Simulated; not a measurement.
# O6Cu3LuCa2, a composed functional: a self-consistent calculation at fixed positions

Program: an electronic-structure code (development build), plane waves with its own PAW datasets. The cell is a known structure type with other elements put in, at an estimated volume. It was generated, and needn't be a real material.

## Input

Lengths are in Å, energies in eV and positions fractional. Keys for the starting density, mixing and convergence are left out.

```yaml
crystal:
  lattice:
    - [3.709389, 0.0, 0.0]
    - [0.0, 3.709389, 0.0]
    - [0.0, 0.0, 11.438545]
  atoms:
    - { symbol: O, position: [0.0, 0.0, 0.1521] }
    - { symbol: O, position: [0.0, 0.0, 0.8479] }
    - { symbol: Cu, position: [0.0, 0.0, 0.3636] }
    - { symbol: Cu, position: [0.0, 0.0, 0.6364] }
    - { symbol: Lu, position: [0.5, 0.5, 0.5] }
    - { symbol: Ca, position: [0.5, 0.5, 0.1957] }
    - { symbol: Ca, position: [0.5, 0.5, 0.8043] }
    - { symbol: Cu, position: [0.0, 0.0, 0.0] }
    - { symbol: O, position: [0.0, 0.5, 0.3816] }
    - { symbol: O, position: [0.5, 0.0, 0.3816] }
    - { symbol: O, position: [0.0, 0.5, 0.6184] }
    - { symbol: O, position: [0.5, 0.0, 0.6184] }
kpoints:
  mp_grid: { grid: [5, 5, 2], shift: [0.0, 0.0, 0.5] }
magnetization:
  spin_polarized: false
scf:
  occupations: { method: fermi_dirac }
  lower_state_search: "off"
hamiltonian:
  pseudopotentials: { kind: paw }
  xc: { exchange: { pbe: 0.51, rpw86: 0.49 }, correlation: pbe }
basis:
  ecutwfc: 420
```

## Result

- Free energy: -41764.5526 eV per cell, -3480.3794 eV per atom (its zero depends on the PAW datasets)
- Energy extrapolated to zero smearing: -41764.5303 eV per cell
- Valence electrons: 138
- k-points at the start of the run: 6
- Spin: not polarised

Electrons near each atom are the smooth valence density's integral over a sphere (radii in Å: O 0.95, Cu 1.40, Lu 1.40, Ca 1.40). The spheres may overlap, only waves up to 11 Å⁻¹ are summed, and the values aren't ionic charges.

| Atom | Electrons |
|---|---|
| O 1 | 5.65 |
| O 2 | 5.65 |
| Cu 3 | 19.79 |
| Cu 4 | 19.79 |
| Lu 5 | 23.19 |
| Ca 6 | 8.28 |
| Ca 7 | 8.28 |
| Cu 8 | 19.57 |
| O 9 | 5.77 |
| O 10 | 5.77 |
| O 11 | 5.77 |
| O 12 | 5.77 |

Long-wave Fourier components of the smooth valence density, as its integral over the cell times exp(-iG·r), in electrons:

| h k l | d, Å | Re | Im |
|---|---|---|---|
| 0 0 1 | 11.438 | -34.1 | 0.00 |
| 0 0 2 | 5.719 | 20.0 | 0.00 |
| 0 0 3 | 3.813 | 14.4 | 0.00 |
| 0 1 0 | 3.709 | 25.1 | 0.00 |
| 1 0 0 | 3.709 | 25.1 | 0.00 |
| 0 1 1 | 3.529 | 15.6 | 0.00 |
| 0 1 -1 | 3.529 | 15.6 | 0.00 |
| 1 0 1 | 3.529 | 15.6 | 0.00 |
| 1 0 -1 | 3.529 | 15.6 | 0.00 |
| 0 1 2 | 3.112 | -1.17 | 0.00 |
| 0 1 -2 | 3.112 | -1.17 | 0.00 |
| 1 0 2 | 3.112 | -1.17 | 0.00 |
| 1 0 -2 | 3.112 | -1.17 | 0.00 |
| 0 0 4 | 2.860 | -17.9 | 0.00 |

This state isn't known to be the ground state.
